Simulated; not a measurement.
# AgBr, a composed functional: a self-consistent calculation at fixed positions

Program: an electronic-structure code (development build), plane waves with its own PAW datasets. The cell matches entry 9011682 of the Crystallography Open Database, at 1.029 times its volume per atom.

## Input

Lengths are in Å, energies in eV and positions fractional. Keys for the starting density, mixing and convergence are left out.

```yaml
crystal:
  lattice:
    - [0.0, 2.913954, 2.913954]
    - [2.913954, 0.0, 2.913954]
    - [2.913954, 2.913954, 0.0]
  atoms:
    - { symbol: Ag, position: [0.5, 0.5, 0.5] }
    - { symbol: Br, position: [0.0, 0.0, 0.0] }
kpoints:
  mp_grid: { grid: [3, 3, 3], shift: [0, 0, 0] }
magnetization:
  spin_polarized: false
scf:
  occupations: { method: fermi_dirac }
hamiltonian:
  pseudopotentials: { kind: paw }
  xc:
    exchange: pbe
    correlation: pbe
    exx: [{ coeff: 0.348, omega: 1.076 }, { coeff: 0.07 }]
basis:
  ecutwfc: 420
```

## Result

The hybrid ran on the mesh above. Its free energy and density were then corrected to a 5×5×5 mesh, by adding the change that a PBE run showed between the two meshes.

- Free energy: -10380.5477 eV per cell, -5190.2738 eV per atom (its zero depends on the PAW datasets)
- Valence electrons: 26
- k-points at the start of the run: 4
- Spin: not polarised

Electrons near each atom are the smooth valence density's integral over a sphere (radii in Å: Ag 1.40, Br 1.40). The spheres may overlap, only waves up to 11 Å⁻¹ are summed, and the values aren't ionic charges.

| Atom | Electrons |
|---|---|
| Ag 1 | 17.86 |
| Br 2 | 6.07 |

Long-wave Fourier components of the smooth valence density, as its integral over the cell times exp(-iG·r), in electrons:

| h k l | d, Å | Re | Im |
|---|---|---|---|
| 0 0 1 | 3.365 | -10.2 | 0.00 |
| 0 1 0 | 3.365 | -10.2 | 0.00 |
| 1 0 0 | 3.365 | -10.2 | 0.00 |
| 1 1 1 | 3.365 | -10.2 | 0.00 |
| 0 1 1 | 2.914 | 15.1 | 0.00 |
| 1 0 1 | 2.914 | 15.1 | 0.00 |
| 1 1 0 | 2.914 | 15.1 | 0.00 |
| 0 1 -1 | 2.061 | 9.70 | 0.00 |
| 1 0 -1 | 2.061 | 9.70 | 0.00 |
| 1 1 2 | 2.061 | 9.70 | 0.00 |
| 1 2 1 | 2.061 | 9.70 | 0.00 |
| 1 -1 0 | 2.061 | 9.70 | 0.00 |
| 2 1 1 | 2.061 | 9.70 | 0.00 |
| 0 1 2 | 1.757 | -6.73 | 0.00 |

This state isn't known to be the ground state.
